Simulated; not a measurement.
# TaC, B3LYP5: a self-consistent calculation at fixed positions

Program: an electronic-structure code (development build), plane waves with its own PAW datasets. The cell is strained, with displaced atoms. It was generated, and needn't be a real material.

## Input

Lengths are in Å, energies in eV and positions fractional. Keys for the starting density, mixing and convergence are left out.

```yaml
crystal:
  lattice:
    - [-0.078137, 2.197592, 2.189637]
    - [2.221435, -0.062112, 2.173613]
    - [2.206789, 2.166922, -0.047467]
  atoms:
    - { symbol: Ta, position: [0.003437, 0.055453, 0.944556] }
    - { symbol: C, position: [0.456782, 0.480159, 0.557233] }
kpoints:
  mp_grid: { grid: [4, 4, 4], shift: [0, 0, 0] }
magnetization:
  spin_polarized: false
scf:
  occupations: { method: fermi_dirac }
hamiltonian:
  pseudopotentials: { kind: paw }
  xc: b3lyp5
basis:
  ecutwfc: 420
```

## Result

The hybrid ran on the mesh above. Its free energy and density were then corrected to a 7×7×7 mesh, by adding the change that a BLYP run showed between the two meshes.

- Free energy: -10188.2007 eV per cell, -5094.1004 eV per atom (its zero depends on the PAW datasets)
- Valence electrons: 17
- k-points at the start of the run: 36
- Spin: not polarised

Electrons near each atom are the smooth valence density's integral over a sphere (radii in Å: Ta 1.40, C 1.06). The spheres may overlap, only waves up to 11 Å⁻¹ are summed, and the values aren't ionic charges.

| Atom | Electrons |
|---|---|
| Ta 1 | 11.76 |
| C 2 | 4.26 |

Long-wave Fourier components of the smooth valence density, as its integral over the cell times exp(-iG·r), in electrons:

| h k l | d, Å | Re | Im |
|---|---|---|---|
| 1 0 0 | 2.614 | 3.45 | -0.71 |
| 0 1 0 | 2.590 | 3.02 | -2.15 |
| 0 0 1 | 2.568 | 3.11 | 2.61 |
| 1 1 1 | 2.496 | 3.13 | -0.19 |
| 0 1 1 | 2.251 | 5.97 | -0.39 |
| 1 0 1 | 2.212 | 5.57 | 1.19 |
| 1 1 0 | 2.204 | 5.32 | -0.87 |
| 1 -1 0 | 1.612 | 2.54 | 0.72 |
| 1 0 -1 | 1.598 | 2.28 | -0.25 |
| 0 1 -1 | 1.573 | 1.91 | -0.82 |
| 1 2 1 | 1.553 | 2.16 | -0.49 |
| 2 1 1 | 1.550 | 2.18 | 0.12 |
| 1 1 2 | 1.546 | 2.18 | 0.34 |
| 1 -1 -1 | 1.378 | 0.85 | -0.17 |

This state isn't known to be the ground state.
